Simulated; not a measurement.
# Sn2Ru2As2O2, r2SCAN with spin-orbit coupling: a self-consistent calculation at fixed positions

Program: an electronic-structure code (development build), plane waves with its own PAW datasets. The cell is a known structure type with other elements put in, at an estimated volume. It was generated, and needn't be a real material.

## Input

Lengths are in Å, energies in eV and positions fractional. Keys for the starting density, mixing and convergence are left out.

```yaml
crystal:
  lattice:
    - [4.031199, 0.0, 0.0]
    - [0.0, 4.018746, 0.0]
    - [0.0, 0.0, 8.026471]
  atoms:
    - { symbol: Sn, position: [0.25, 0.25, 0.13183] }
    - { symbol: Sn, position: [0.75, 0.75, 0.86817] }
    - { symbol: Ru, position: [0.75, 0.25, 0.5007], spin: 2, spin_axis: [0.0, 0.0, 1.0] }
    - { symbol: Ru, position: [0.25, 0.75, 0.4993], spin: 2, spin_axis: [0.0, 0.0, 1.0] }
    - { symbol: As, position: [0.25, 0.25, 0.6682] }
    - { symbol: As, position: [0.75, 0.75, 0.3318] }
    - { symbol: O, position: [0.75, 0.25, 0.991] }
    - { symbol: O, position: [0.25, 0.75, 0.009] }
kpoints:
  mp_grid: { grid: [5, 5, 3], shift: [0.0, 0.0, 0.0] }
magnetization:
  noncollinear: true
  spin_orbit: true
scf:
  occupations: { method: fermi_dirac }
hamiltonian:
  pseudopotentials: { kind: paw_fr }
  xc: r2scan
basis:
  ecutwfc: 500
```

## Result

- Free energy: -34684.6250 eV per cell, -4335.5781 eV per atom (its zero depends on the PAW datasets)
- Energy extrapolated to zero smearing: -34684.5500 eV per cell
- Valence electrons: 102
- k-points at the start of the run: 18
- Spin: spinor wavefunctions, with every site's spin moment under 0.01 μB

Electrons near each atom are the smooth valence density's integral over a sphere (radii in Å: Sn 1.40, Ru 1.40, As 1.40, O 0.95). The spheres may overlap, only waves up to 11 Å⁻¹ are summed, and the values aren't ionic charges.

| Atom | Electrons |
|---|---|
| Sn 1 | 12.10 |
| Sn 2 | 12.10 |
| Ru 3 | 15.41 |
| Ru 4 | 15.41 |
| As 5 | 14.50 |
| As 6 | 14.50 |
| O 7 | 5.67 |
| O 8 | 5.67 |

Long-wave Fourier components of the smooth valence density, as its integral over the cell times exp(-iG·r), in electrons:

| h k l | d, Å | Re | Im |
|---|---|---|---|
| 0 0 1 | 8.027 | -14.8 | 0.00 |
| 0 0 2 | 4.013 | 20.0 | 0.00 |
| 1 0 1 | 3.602 | 5.09 | 0.00 |
| 1 0 -1 | 3.602 | -5.09 | 0.00 |
| 0 1 1 | 3.594 | 6.41 | 0.00 |
| 0 1 -1 | 3.594 | -6.41 | 0.00 |
| 1 1 0 | 2.846 | -7.77 | 0.00 |
| 1 -1 0 | 2.846 | 7.77 | 0.00 |
| 1 0 2 | 2.844 | -32.8 | 0.00 |
| 1 0 -2 | 2.844 | 32.8 | 0.00 |
| 0 1 2 | 2.840 | -31.1 | 0.00 |
| 0 1 -2 | 2.840 | 31.1 | 0.00 |
| 1 1 1 | 2.682 | -9.73 | 0.00 |
| 1 1 -1 | 2.682 | -9.73 | 0.00 |

This state isn't known to be the ground state.
